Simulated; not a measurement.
# Pt2Nb, PBE: a self-consistent calculation at fixed positions

Program: an electronic-structure code (development build), plane waves with its own PAW datasets. The cell is a known structure type with other elements put in, then strained and with its atoms displaced. It was generated, and needn't be a real material.

## Input

Lengths are in Å, energies in eV and positions fractional. Keys for the starting density, mixing and convergence are left out.

```yaml
crystal:
  lattice:
    - [-0.016739, 0.029994, 3.848644]
    - [2.681322, -0.020791, -0.011753]
    - [1.31784, 4.024363, -1.898605]
  atoms:
    - { symbol: Pt, position: [0.36314, 0.627618, 0.720961] }
    - { symbol: Pt, position: [0.670838, 0.366027, 0.333516] }
    - { symbol: Nb, position: [0.010815, 0.998236, 0.990905] }
kpoints:
  mp_grid: { grid: [5, 7, 5], shift: [0.0, 0.0, 0.0] }
magnetization:
  spin_polarized: false
scf:
  occupations: { method: fermi_dirac }
  lower_state_search: "off"
hamiltonian:
  pseudopotentials: { kind: paw }
  xc: pbe
basis:
  ecutwfc: 420
```

## Result

- Free energy: -29598.9691 eV per cell, -9866.3230 eV per atom (its zero depends on the PAW datasets)
- Energy extrapolated to zero smearing: -29598.9474 eV per cell
- Valence electrons: 49
- k-points at the start of the run: 88
- Spin: not polarised

Electrons near each atom are the smooth valence density's integral over a sphere (radii in Å: Pt 1.40, Nb 1.40). The spheres may overlap, only waves up to 11 Å⁻¹ are summed, and the values aren't ionic charges.

| Atom | Electrons |
|---|---|
| Pt 1 | 17.61 |
| Pt 2 | 17.50 |
| Nb 3 | 11.99 |

Long-wave Fourier components of the smooth valence density, as the integral over the cell of the density times exp(-iG·r), in electrons:

| h k l | d, Å | Re | Im |
|---|---|---|---|
| 0 0 1 | 4.049 | -0.26 | 2.10 |
| 1 0 0 | 3.497 | -5.96 | 0.96 |
| 1 0 -1 | 3.455 | -6.20 | -1.91 |
| 0 1 0 | 2.557 | -6.94 | -0.20 |
| 0 1 1 | 2.534 | -2.63 | 1.63 |
| 1 0 1 | 2.226 | 18.6 | -4.07 |
| 1 -1 -1 | 2.209 | 19.2 | 0.07 |
| 1 0 -2 | 2.194 | 18.2 | 2.55 |
| 1 1 0 | 2.191 | 18.9 | -1.52 |
| 0 0 2 | 2.025 | -5.54 | 3.81 |
| 1 -1 0 | 1.957 | 0.90 | 0.07 |
| 1 1 -1 | 1.930 | 0.93 | -0.60 |
| 2 0 -1 | 1.924 | 15.1 | -1.15 |
| 1 1 1 | 1.924 | -2.07 | 1.46 |

This state isn't known to be the ground state.
